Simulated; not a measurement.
# BeSe, PBE: a self-consistent calculation at fixed positions

Program: an electronic-structure code (development build), plane waves with its own PAW datasets. The cell is strained, with displaced atoms. It was generated, and needn't be a real material.

## Input

Lengths are in Å, energies in eV and positions fractional. Keys for the starting density, mixing and convergence are left out.

```yaml
crystal:
  lattice:
    - [0.080058, 2.469129, 2.458455]
    - [2.461295, 0.104313, 2.4342]
    - [2.585432, 2.569011, -0.019824]
  atoms:
    - { symbol: Be, position: [0.022545, 0.026915, 0.001411] }
    - { symbol: Se, position: [0.227086, 0.231859, 0.213808] }
kpoints:
  mp_grid: { grid: [6, 6, 6], shift: [0.5, 0.5, 0.0] }
magnetization:
  spin_polarized: false
scf:
  occupations: { method: methfessel_paxton, width: 0.1278 }
  lower_state_search: "off"
hamiltonian:
  pseudopotentials: { kind: paw }
  xc: pbe
basis:
  ecutwfc: 420
```

## Result

- Free energy: -5562.3039 eV per cell, -2781.1519 eV per atom (its zero depends on the PAW datasets)
- Energy extrapolated to zero smearing: -5562.3039 eV per cell
- Valence electrons: 18
- k-points at the start of the run: 108
- Spin: not polarised

Electrons near each atom are the smooth valence density's integral over a sphere (radii in Å: Be 1.31, Se 1.40). The spheres may overlap, only waves up to 11 Å⁻¹ are summed, and the values aren't ionic charges.

| Atom | Electrons |
|---|---|
| Be 1 | 2.75 |
| Se 2 | 15.46 |

Long-wave Fourier components of the smooth valence density, as its integral over the cell times exp(-iG·r), in electrons:

| h k l | d, Å | Re | Im |
|---|---|---|---|
| 0 0 1 | 2.942 | 3.02 | -10.6 |
| 1 1 1 | 2.912 | -4.53 | 9.35 |
| 1 0 0 | 2.789 | 1.98 | -10.4 |
| 0 1 0 | 2.753 | 1.64 | -10.3 |
| 0 1 1 | 2.477 | -8.65 | -3.27 |
| 1 0 1 | 2.461 | -8.51 | -3.52 |
| 1 1 0 | 2.456 | -8.84 | -2.50 |
| 1 1 2 | 1.822 | 5.26 | 4.55 |
| 1 0 -1 | 1.760 | 6.81 | -0.56 |
| 2 1 1 | 1.741 | 5.30 | 3.93 |
| 0 1 -1 | 1.736 | 6.67 | -0.74 |
| 1 2 1 | 1.728 | 5.37 | 3.74 |
| 1 -1 0 | 1.678 | 6.42 | 0.19 |
| 0 1 2 | 1.534 | -3.19 | 4.76 |

This state isn't known to be the ground state.
